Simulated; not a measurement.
# In2Tb2, PBE: a self-consistent calculation at fixed positions

Program: an electronic-structure code (development build), plane waves with its own PAW datasets. The cell is a slab in vacuum. It was generated, and needn't be a real material.

## Input

Lengths are in Å, energies in eV and positions fractional. Keys for the starting density, mixing and convergence are left out.

```yaml
crystal:
  lattice:
    - [3.886764, 0.0, 0.0]
    - [-1.5e-05, -3.887151, 0.0]
    - [0.0, 0.0, 18.766474]
  atoms:
    - { symbol: In, position: [0.00892, 0.052334, 0.048941] }
    - { symbol: In, position: [0.009194, 0.993933, 0.262697] }
    - { symbol: Tb, position: [0.499848, 0.484283, 0.164286] }
    - { symbol: Tb, position: [0.497097, 0.485597, 0.35978] }
kpoints:
  mp_grid: { grid: [5, 5, 1], shift: [0.5, 0.5, 0.0] }
magnetization:
  spin_polarized: false
scf:
  occupations: { method: fermi_dirac }
  lower_state_search: "off"
hamiltonian:
  pseudopotentials: { kind: paw }
  xc: pbe
basis:
  ecutwfc: 420
```

## Result

- Free energy: -31073.4705 eV per cell, -7768.3676 eV per atom (its zero depends on the PAW datasets)
- Energy extrapolated to zero smearing: -31072.6010 eV per cell
- Valence electrons: 64
- k-points at the start of the run: 13
- Spin: not polarised

Electrons near each atom are the smooth valence density's integral over a sphere (radii in Å: In 1.40, Tb 1.40). The spheres may overlap, only waves up to 11 Å⁻¹ are summed, and the values aren't ionic charges.

| Atom | Electrons |
|---|---|
| In 1 | 11.30 |
| In 2 | 11.53 |
| Tb 3 | 16.83 |
| Tb 4 | 16.83 |

Long-wave Fourier components of the smooth valence density, as the integral over the cell of the density times exp(-iG·r), in electrons:

| h k l | d, Å | Re | Im |
|---|---|---|---|
| 0 0 1 | 18.767 | 8.90 | -47.1 |
| 0 0 2 | 9.383 | -14.0 | -3.28 |
| 0 0 3 | 6.255 | 7.55 | -6.52 |
| 0 0 4 | 4.692 | -9.19 | -5.97 |
| 0 1 0 | 3.887 | -9.40 | -5.19 |
| 1 0 0 | 3.887 | -9.05 | -1.31 |
| 0 1 1 | 3.806 | 6.28 | 7.60 |
| 0 1 -1 | 3.806 | 11.6 | -13.0 |
| 1 0 1 | 3.806 | 8.48 | 9.99 |
| 1 0 -1 | 3.806 | 10.3 | -10.6 |
| 0 0 5 | 3.753 | 6.68 | 7.90 |
| 0 1 2 | 3.591 | 5.11 | -6.41 |
| 0 1 -2 | 3.591 | 8.45 | 2.90 |
| 1 0 2 | 3.591 | 7.21 | -4.75 |

This state isn't known to be the ground state. Spin polarisation was switched off, and a magnetic state may lie much lower.
